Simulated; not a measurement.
# F2Mo6, PBE: a self-consistent calculation at fixed positions

Program: an electronic-structure code (development build), plane waves with its own PAW datasets. The cell is disordered. It was generated, and needn't be a real material.

## Input

Lengths are in Å, energies in eV and positions fractional. Keys for the starting density, mixing and convergence are left out.

```yaml
crystal:
  lattice:
    - [4.490135, 0.576511, -0.073977]
    - [-0.147725, 4.882569, -0.314337]
    - [0.40994, 0.517406, 4.879925]
  atoms:
    - { symbol: F, position: [0.175509, 0.129083, 0.604663] }
    - { symbol: F, position: [0.459904, 0.385536, 0.859472] }
    - { symbol: Mo, position: [0.8477, 0.968297, 0.415131] }
    - { symbol: Mo, position: [0.352745, 0.094854, 0.169103] }
    - { symbol: Mo, position: [0.869061, 0.204976, 0.92658] }
    - { symbol: Mo, position: [0.559094, 0.454884, 0.457302] }
    - { symbol: Mo, position: [0.682062, 0.724069, 0.895271] }
    - { symbol: Mo, position: [0.170814, 0.612595, 0.114856] }
kpoints:
  mp_grid: { grid: [4, 4, 4], shift: [0.0, 0.0, 0.5] }
magnetization:
  spin_polarized: false
scf:
  occupations: { method: fermi_dirac }
  lower_state_search: "off"
hamiltonian:
  pseudopotentials: { kind: paw }
  xc: pbe
basis:
  ecutwfc: 420
```

## Result

- Free energy: -31342.6013 eV per cell, -3917.8252 eV per atom (its zero depends on the PAW datasets)
- Energy extrapolated to zero smearing: -31342.4899 eV per cell
- Valence electrons: 98
- k-points at the start of the run: 32
- Spin: not polarised

Electrons near each atom are the smooth valence density's integral over a sphere (radii in Å: F 0.96, Mo 1.40). The spheres may overlap, only waves up to 11 Å⁻¹ are summed, and the values aren't ionic charges.

| Atom | Electrons |
|---|---|
| F 1 | 6.80 |
| F 2 | 6.97 |
| Mo 3 | 13.10 |
| Mo 4 | 13.32 |
| Mo 5 | 13.30 |
| Mo 6 | 12.95 |
| Mo 7 | 13.28 |
| Mo 8 | 13.24 |

Long-wave Fourier components of the smooth valence density, as its integral over the cell times exp(-iG·r), in electrons:

| h k l | d, Å | Re | Im |
|---|---|---|---|
| 0 0 1 | 4.906 | 11.1 | -5.31 |
| 0 1 0 | 4.869 | 1.95 | -8.12 |
| 1 0 0 | 4.493 | -5.31 | 5.19 |
| 0 1 1 | 3.511 | -1.92 | -1.66 |
| 1 1 0 | 3.471 | 7.55 | 3.46 |
| 1 0 1 | 3.447 | -9.18 | -3.99 |
| 0 1 -1 | 3.404 | -8.67 | 7.61 |
| 1 0 -1 | 3.194 | 10.6 | -2.22 |
| 1 -1 0 | 3.155 | 17.9 | 0.57 |
| 1 1 1 | 2.949 | 2.14 | 1.11 |
| 1 1 -1 | 2.731 | -16.2 | -2.16 |
| 1 -1 1 | 2.695 | -17.4 | 14.2 |
| 1 -1 -1 | 2.614 | -8.99 | -4.30 |
| 0 0 2 | 2.453 | 11.1 | 7.70 |

This state isn't known to be the ground state.
